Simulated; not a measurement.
# Ag2O2S2La2Se2ErNa, PBE: a self-consistent calculation at fixed positions

Program: an electronic-structure code (development build), plane waves with its own PAW datasets. The cell is a stack of two films. It was generated, and needn't be a real material.

## Input

Lengths are in Å, energies in eV and positions fractional. Keys for the starting density, mixing and convergence are left out.

```yaml
crystal:
  lattice:
    - [4.06867, -0.001526, -0.041232]
    - [0.003268, -8.777848, 0.119003]
    - [-0.081878, -0.110462, 8.120265]
  atoms:
    - { symbol: Ag, position: [0.98842, 0.330579, 0.387754] }
    - { symbol: Ag, position: [0.4939, 0.327684, 0.126771] }
    - { symbol: O, position: [0.032531, 0.831309, 0.391429] }
    - { symbol: O, position: [0.516357, 0.824939, 0.132294] }
    - { symbol: S, position: [0.508298, 0.519623, 0.396944] }
    - { symbol: S, position: [0.004686, 0.127763, 0.136381] }
    - { symbol: La, position: [0.50911, 0.963434, 0.385447] }
    - { symbol: La, position: [0.016465, 0.695843, 0.131372] }
    - { symbol: Se, position: [0.13048, 0.659454, 0.765063] }
    - { symbol: Se, position: [0.129252, 0.140464, 0.74851] }
    - { symbol: Er, position: [0.628764, 0.905887, 0.749077] }
    - { symbol: Na, position: [0.644775, 0.404142, 0.752957] }
kpoints:
  mp_grid: { grid: [5, 2, 3], shift: [0.5, 0.5, 0.0] }
magnetization:
  spin_polarized: false
scf:
  occupations: { method: fermi_dirac }
  lower_state_search: "off"
hamiltonian:
  pseudopotentials: { kind: paw }
  xc: pbe
basis:
  ecutwfc: 420
```

## Result

- Free energy: -55142.4986 eV per cell, -4595.2082 eV per atom (its zero depends on the PAW datasets)
- Energy extrapolated to zero smearing: -55142.1509 eV per cell
- Valence electrons: 147
- k-points at the start of the run: 15
- Spin: not polarised

Electrons near each atom are the smooth valence density's integral over a sphere (radii in Å: Ag 1.40, O 0.95, S 1.32, La 1.40, Se 1.40, Er 1.40, Na 1.40). The spheres may overlap, only waves up to 11 Å⁻¹ are summed, and the values aren't ionic charges.

| Atom | Electrons |
|---|---|
| Ag 1 | 17.96 |
| Ag 2 | 17.94 |
| O 3 | 5.62 |
| O 4 | 5.64 |
| S 5 | 5.16 |
| S 6 | 5.16 |
| La 7 | 8.28 |
| La 8 | 8.23 |
| Se 9 | 15.01 |
| Se 10 | 14.94 |
| Er 11 | 19.91 |
| Na 12 | 8.22 |

Long-wave Fourier components of the smooth valence density, as its integral over the cell times exp(-iG·r), in electrons:

| h k l | d, Å | Re | Im |
|---|---|---|---|
| 0 1 0 | 8.775 | 4.36 | -5.66 |
| 0 0 1 | 8.117 | -1.90 | 6.36 |
| 0 1 1 | 6.041 | -18.3 | 17.7 |
| 0 1 -1 | 5.880 | 13.7 | -12.7 |
| 0 2 0 | 4.388 | -17.0 | 26.6 |
| 1 0 0 | 4.068 | 1.36 | -0.94 |
| 0 0 2 | 4.058 | -46.6 | 1.81 |
| 0 2 1 | 3.905 | 9.75 | 5.25 |
| 0 2 -1 | 3.817 | -29.9 | -22.3 |
| 0 1 2 | 3.722 | -11.3 | -7.41 |
| 1 1 0 | 3.692 | -7.37 | 1.66 |
| 1 -1 0 | 3.689 | -4.61 | 6.30 |
| 1 0 -1 | 3.667 | -15.1 | -3.47 |
| 0 1 -2 | 3.646 | -8.88 | -6.05 |

This state isn't known to be the ground state.
